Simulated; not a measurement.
# O6Cu4Sr2, PBE +U: a self-consistent calculation at fixed positions

Program: an electronic-structure code (development build), plane waves with its own PAW datasets. The cell matches entry 4124613 of the Crystallography Open Database, at 0.997 times its volume per atom.

## Input

Lengths are in Å, energies in eV and positions fractional. Keys for the starting density, mixing and convergence are left out.

```yaml
crystal:
  lattice:
    - [1.96345251, 5.77498665, 0.0]
    - [3.92690502, -11.54997331, 0.0]
    - [0.0, 0.0, -3.48869546]
  atoms:
    - { symbol: O, position: [0.5, 0.25, 0.0], spin: 0.0 }
    - { symbol: O, position: [0.5, 0.75, 0.0], spin: 0.0 }
    - { symbol: Cu, position: [0.3342, 0.3329, 0.0], spin: 1.0 }
    - { symbol: Cu, position: [0.3342, 0.8329, 0.0], spin: 1.0 }
    - { symbol: Cu, position: [0.6658, 0.1671, 0.0], spin: 1.0 }
    - { symbol: Cu, position: [0.6658, 0.6671, 0.0], spin: -1.0 }
    - { symbol: O, position: [0.1699, 0.41505, 0.0], spin: 0.0 }
    - { symbol: O, position: [0.1699, 0.91505, 0.0], spin: 0.0 }
    - { symbol: O, position: [0.8301, 0.08495, 0.0], spin: 0.0 }
    - { symbol: O, position: [0.8301, 0.58495, 0.0], spin: 0.0 }
    - { symbol: Sr, position: [0.0, 0.0, 0.5], spin: 0.0 }
    - { symbol: Sr, position: [0.0, 0.5, 0.5], spin: 0.0 }
kpoints:
  mp_grid: { grid: [5, 3, 5], shift: [0.5, 0.0, 0.5] }
magnetization:
  spin_polarized: true
scf:
  occupations: { method: fermi_dirac }
hamiltonian:
  pseudopotentials: { kind: paw }
  xc: pbe
  hubbard:
    projectors: all-electron-ortho-atomic
    sites: [{ species: Cu, l: d, u_eff: 6.81 }]
basis:
  ecutwfc: 420
```

## Result

- Free energy: -36989.6881 eV per cell, -3082.4740 eV per atom (its zero depends on the PAW datasets)
- Energy extrapolated to zero smearing: -36989.6878 eV per cell
- Valence electrons: 132
- k-points at the start of the run: 24
- Spin: collinear
- Total spin moment of the cell: about 0.0 μB

Electrons near each atom are the smooth valence density's integral over a sphere (radii in Å: O 0.95, Cu 1.40, Sr 1.40). The spheres may overlap, only waves up to 11 Å⁻¹ are summed, and the values aren't ionic charges. The spin moments are the program's own, from other spheres that don't overlap.

| Atom | Electrons | Spin moment, μB |
|---|---|---|
| O 1 | 5.70 | 0.00 |
| O 2 | 5.70 | 0.00 |
| Cu 3 | 19.17 | -0.53 |
| Cu 4 | 19.17 | 0.53 |
| Cu 5 | 19.17 | 0.53 |
| Cu 6 | 19.17 | -0.53 |
| O 7 | 5.67 | -0.07 |
| O 8 | 5.67 | 0.07 |
| O 9 | 5.67 | 0.07 |
| O 10 | 5.67 | -0.07 |
| Sr 11 | 8.16 | 0.00 |
| Sr 12 | 8.16 | 0.00 |

Long-wave Fourier components of the smooth valence density, as its integral over the cell times exp(-iG·r), in electrons:

| h k l | d, Å | Re | Im |
|---|---|---|---|
| 1 -2 0 | 5.775 | -19.4 | 0.00 |
| 0 2 0 | 3.718 | -20.3 | 0.00 |
| 1 0 0 | 3.718 | -20.3 | 0.00 |
| 0 0 1 | 3.489 | 79.8 | 0.00 |
| 1 -2 1 | 2.986 | -38.0 | 0.00 |
| 1 -2 -1 | 2.986 | -38.0 | 0.00 |
| 2 -4 0 | 2.888 | -19.1 | 0.00 |
| 1 -4 0 | 2.749 | 38.3 | 0.00 |
| 2 -2 0 | 2.749 | 38.3 | 0.00 |
| 0 2 1 | 2.544 | -34.7 | 0.00 |
| 0 2 -1 | 2.544 | -34.7 | 0.00 |
| 1 0 1 | 2.544 | -34.7 | 0.00 |
| 1 0 -1 | 2.544 | -34.7 | 0.00 |
| 2 -4 1 | 2.224 | -30.5 | 0.00 |

This state isn't known to be the ground state.
